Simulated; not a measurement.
# Nb2P2Eu2, PBE: a self-consistent calculation at fixed positions

Program: an electronic-structure code (development build), plane waves with its own PAW datasets. The cell is a known structure type with other elements put in, at an estimated volume. It was generated, and needn't be a real material.

## Input

Lengths are in Å, energies in eV and positions fractional. Keys for the starting density, mixing and convergence are left out.

```yaml
crystal:
  lattice:
    - [0.0, 0.0, 5.037862]
    - [3.665644, 0.0, 0.0]
    - [1.832822, 6.333312, -2.518931]
  atoms:
    - { symbol: Nb, position: [0.6232, 0.8768, 0.2464] }
    - { symbol: Nb, position: [0.3768, 0.1232, 0.7536] }
    - { symbol: P, position: [0.235, 0.5, 0.0] }
    - { symbol: P, position: [0.765, 0.5, 0.0] }
    - { symbol: Eu, position: [0.212, 0.788, 0.424] }
    - { symbol: Eu, position: [0.788, 0.212, 0.576] }
kpoints:
  mp_grid: { grid: [4, 5, 3], shift: [0.5, 0.0, 0.0] }
magnetization:
  spin_polarized: false
scf:
  occupations: { method: methfessel_paxton, width: 0.1122 }
  lower_state_search: "off"
hamiltonian:
  pseudopotentials: { kind: paw }
  xc: pbe
basis:
  ecutwfc: 420
```

## Result

- Free energy: -28134.1341 eV per cell, -4689.0223 eV per atom (its zero depends on the PAW datasets)
- Energy extrapolated to zero smearing: -28134.1346 eV per cell
- Valence electrons: 70
- k-points at the start of the run: 30
- Spin: not polarised

Electrons near each atom are the smooth valence density's integral over a sphere (radii in Å: Nb 1.40, P 1.39, Eu 1.40). The spheres may overlap, only waves up to 11 Å⁻¹ are summed, and the values aren't ionic charges.

| Atom | Electrons |
|---|---|
| Nb 1 | 11.58 |
| Nb 2 | 11.58 |
| P 3 | 4.55 |
| P 4 | 4.55 |
| Eu 5 | 15.22 |
| Eu 6 | 15.22 |

Long-wave Fourier components of the smooth valence density, as its integral over the cell times exp(-iG·r), in electrons:

| h k l | d, Å | Re | Im |
|---|---|---|---|
| 0 0 1 | 6.333 | -17.6 | 0.00 |
| 1 0 0 | 4.681 | -7.18 | 0.00 |
| 1 0 -1 | 4.681 | -7.18 | 0.00 |
| 0 1 0 | 3.521 | 12.0 | 0.00 |
| 0 1 1 | 3.521 | 12.0 | 0.00 |
| 1 0 1 | 3.236 | -2.94 | 0.00 |
| 1 0 -2 | 3.236 | -2.94 | 0.00 |
| 0 0 2 | 3.167 | 1.41 | 0.00 |
| 1 1 0 | 2.964 | 5.21 | 0.00 |
| 1 -1 -1 | 2.964 | 5.21 | 0.00 |
| 0 1 2 | 2.768 | -23.0 | 0.00 |
| 0 1 -1 | 2.768 | -23.0 | 0.00 |
| 1 1 1 | 2.685 | -15.8 | 0.00 |
| 1 1 -1 | 2.685 | -15.8 | 0.00 |

This state isn't known to be the ground state.
